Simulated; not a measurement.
# O8Te2Se2, PBE: a self-consistent calculation at fixed positions

Program: an electronic-structure code (development build), plane waves with its own PAW datasets. The cell is disordered. It was generated, and needn't be a real material.

## Input

Lengths are in Å, energies in eV and positions fractional. Keys for the starting density, mixing and convergence are left out.

```yaml
crystal:
  lattice:
    - [6.456528, -0.718205, -0.999997]
    - [0.376231, 5.054235, -1.586422]
    - [0.216042, 0.226347, 5.827466]
  atoms:
    - { symbol: O, position: [0.251212, 0.21471, 0.763692] }
    - { symbol: Te, position: [0.384382, 0.705004, 0.800339] }
    - { symbol: O, position: [0.195731, 0.830453, 0.288538] }
    - { symbol: O, position: [0.662203, 0.564597, 0.116864] }
    - { symbol: O, position: [0.455611, 0.027838, 0.539576] }
    - { symbol: O, position: [0.02176, 0.932653, 0.578029] }
    - { symbol: Se, position: [0.988466, 0.44639, 0.337387] }
    - { symbol: Te, position: [0.769753, 0.328516, 0.708836] }
    - { symbol: O, position: [0.474591, 0.649046, 0.370137] }
    - { symbol: O, position: [0.105195, 0.521515, 0.982323] }
    - { symbol: O, position: [0.728404, 0.808901, 0.62872] }
    - { symbol: Se, position: [0.37102, 0.202376, 0.186467] }
kpoints:
  mp_grid: { grid: [3, 4, 3], shift: [0.0, 0.0, 0.0] }
magnetization:
  spin_polarized: false
scf:
  occupations: { method: fermi_dirac }
  lower_state_search: "off"
hamiltonian:
  pseudopotentials: { kind: paw }
  xc: pbe
basis:
  ecutwfc: 420
```

## Result

- Free energy: -29405.5334 eV per cell, -2450.4611 eV per atom (its zero depends on the PAW datasets)
- Energy extrapolated to zero smearing: -29405.3806 eV per cell
- Valence electrons: 112
- k-points at the start of the run: 19
- Spin: not polarised

Electrons near each atom are the smooth valence density's integral over a sphere (radii in Å: O 0.95, Te 1.40, Se 1.40). The spheres may overlap, only waves up to 11 Å⁻¹ are summed, and the values aren't ionic charges.

| Atom | Electrons |
|---|---|
| O 1 | 5.24 |
| Te 2 | 13.58 |
| O 3 | 5.20 |
| O 4 | 5.28 |
| O 5 | 5.28 |
| O 6 | 5.20 |
| Se 7 | 14.46 |
| Te 8 | 13.62 |
| O 9 | 5.23 |
| O 10 | 5.30 |
| O 11 | 5.27 |
| Se 12 | 14.44 |

Long-wave Fourier components of the smooth valence density, as the integral over the cell of the density times exp(-iG·r), in electrons:

| h k l | d, Å | Re | Im |
|---|---|---|---|
| 1 0 0 | 6.524 | -6.87 | -12.0 |
| 0 0 1 | 5.596 | -10.1 | 1.47 |
| 0 1 0 | 5.129 | -15.9 | -3.49 |
| 1 0 -1 | 4.527 | 4.14 | -4.86 |
| 0 1 -1 | 4.390 | -2.77 | -9.40 |
| 1 -1 0 | 4.073 | -13.6 | -4.76 |
| 1 0 1 | 4.014 | -18.3 | -13.9 |
| 1 1 0 | 3.992 | -8.10 | -16.6 |
| 1 1 -1 | 3.780 | -6.00 | -16.4 |
| 1 -1 1 | 3.519 | -7.97 | -3.35 |
| 0 1 1 | 3.370 | -13.7 | 3.54 |
| 2 0 0 | 3.262 | 1.28 | 15.1 |
| 1 -1 -1 | 3.106 | 17.4 | 1.01 |
| 2 0 -1 | 2.979 | -7.42 | 16.6 |

This state isn't known to be the ground state.
